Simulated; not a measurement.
# Pr, a composed functional: a self-consistent calculation at fixed positions

Program: an electronic-structure code (development build), plane waves with its own PAW datasets. The cell is a known structure type with other elements put in, at an estimated volume. It was generated, and needn't be a real material.

## Input

Lengths are in Å, energies in eV and positions fractional. Keys for the starting density, mixing and convergence are left out.

```yaml
crystal:
  lattice:
    - [-1.979936, 1.979936, 1.979936]
    - [1.979936, -1.979936, 1.979936]
    - [1.979936, 1.979936, -1.979936]
  atoms:
    - { symbol: Pr, position: [0.0, 0.0, 0.0] }
kpoints:
  mp_grid: { grid: [4, 4, 4], shift: [0, 0, 0] }
magnetization:
  spin_polarized: false
scf:
  occupations: { method: cold, width: 0.1243 }
hamiltonian:
  pseudopotentials: { kind: paw }
  xc: { exchange: pbesol, correlation: pbesol, exx: { coeff: 0.227 } }
basis:
  ecutwfc: 420
```

## Result

The hybrid ran on the mesh above. Its free energy and density were then corrected to a 6×6×6 mesh, by adding the change that a PBEsol run showed between the two meshes.

- Free energy: -6864.8619 eV per cell, -6864.8619 eV per atom (its zero depends on the PAW datasets)
- Valence electrons: 13
- Spin: not polarised

Electrons near each atom are the smooth valence density's integral over a sphere (radii in Å: Pr 1.40). The spheres may overlap, only waves up to 11 Å⁻¹ are summed, and the values aren't ionic charges.

| Atom | Electrons |
|---|---|
| Pr 1 | 10.49 |

Long-wave Fourier components of the smooth valence density, as its integral over the cell times exp(-iG·r), in electrons:

| h k l | d, Å | Re | Im |
|---|---|---|---|
| 0 0 1 | 2.800 | 4.94 | 0.00 |
| 0 1 0 | 2.800 | 4.98 | 0.00 |
| 0 1 -1 | 2.800 | 4.94 | 0.00 |
| 1 0 0 | 2.800 | 4.94 | 0.00 |
| 1 0 -1 | 2.800 | 4.98 | 0.00 |
| 1 -1 0 | 2.800 | 4.94 | 0.00 |
| 1 1 -1 | 1.980 | 2.36 | 0.00 |
| 1 -1 1 | 1.980 | 2.38 | 0.00 |
| 1 -1 -1 | 1.980 | 2.36 | 0.00 |
| 0 1 1 | 1.617 | 0.93 | 0.00 |
| 0 1 -2 | 1.617 | 0.95 | 0.00 |
| 0 2 -1 | 1.617 | 0.96 | 0.00 |
| 1 0 1 | 1.617 | 0.95 | 0.00 |
| 1 0 -2 | 1.617 | 0.96 | 0.00 |

This state isn't known to be the ground state.
